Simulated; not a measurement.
# Sr2Ni4, PBE0: a self-consistent calculation at fixed positions

Program: an electronic-structure code (development build), plane waves with its own PAW datasets. The cell is a known structure type with other elements put in, then strained and with its atoms displaced. It was generated, and needn't be a real material.

## Input

Lengths are in Å, energies in eV and positions fractional. Keys for the starting density, mixing and convergence are left out.

```yaml
crystal:
  lattice:
    - [-0.011485, 3.697735, 3.746336]
    - [3.719367, -0.008081, 3.742931]
    - [3.663731, 3.638695, 0.047555]
  atoms:
    - { symbol: Sr, position: [0.991769, 0.000197, 0.026036] }
    - { symbol: Sr, position: [0.234541, 0.278527, 0.251619] }
    - { symbol: Ni, position: [0.675301, 0.575631, 0.60969] }
    - { symbol: Ni, position: [0.132366, 0.599357, 0.588907] }
    - { symbol: Ni, position: [0.632841, 0.566847, 0.147961] }
    - { symbol: Ni, position: [0.580688, 0.188119, 0.587087] }
kpoints:
  mp_grid: { grid: [3, 3, 3], shift: [0, 0, 0] }
magnetization:
  spin_polarized: false
scf:
  occupations: { method: methfessel_paxton, width: 0.0132 }
hamiltonian:
  pseudopotentials: { kind: paw }
  xc: pbe0
basis:
  ecutwfc: 420
```

## Result

The hybrid ran on the mesh above. Its free energy and density were then corrected to a 4×4×4 mesh, by adding the change that a PBE run showed between the two meshes.

- Free energy: -30442.4434 eV per cell, -5073.7406 eV per atom (its zero depends on the PAW datasets)
- Valence electrons: 92
- k-points at the start of the run: 14
- Spin: not polarised

Electrons near each atom are the smooth valence density's integral over a sphere (radii in Å: Sr 1.40, Ni 1.38). The spheres may overlap, only waves up to 11 Å⁻¹ are summed, and the values aren't ionic charges.

| Atom | Electrons |
|---|---|
| Sr 1 | 8.21 |
| Sr 2 | 8.28 |
| Ni 3 | 17.68 |
| Ni 4 | 17.75 |
| Ni 5 | 17.84 |
| Ni 6 | 17.88 |

Long-wave Fourier components of the smooth valence density, as its integral over the cell times exp(-iG·r), in electrons:

| h k l | d, Å | Re | Im |
|---|---|---|---|
| 1 0 0 | 4.297 | -13.6 | 15.5 |
| 0 1 0 | 4.292 | -29.7 | 1.79 |
| 1 1 1 | 4.279 | -8.29 | -21.5 |
| 0 0 1 | 4.206 | -23.0 | 6.32 |
| 1 1 0 | 3.720 | 4.61 | 1.30 |
| 0 1 1 | 3.697 | 10.7 | 1.90 |
| 1 0 1 | 3.671 | 4.25 | 0.67 |
| 1 2 1 | 2.638 | 5.68 | 9.76 |
| 2 1 1 | 2.632 | 7.47 | 5.45 |
| 1 -1 0 | 2.629 | 7.12 | -16.7 |
| 1 0 -1 | 2.607 | 6.96 | -1.16 |
| 0 1 -1 | 2.595 | 11.2 | 3.16 |
| 1 1 2 | 2.581 | 4.73 | 7.15 |
| 2 2 1 | 2.252 | 19.4 | -19.1 |

This state isn't known to be the ground state.
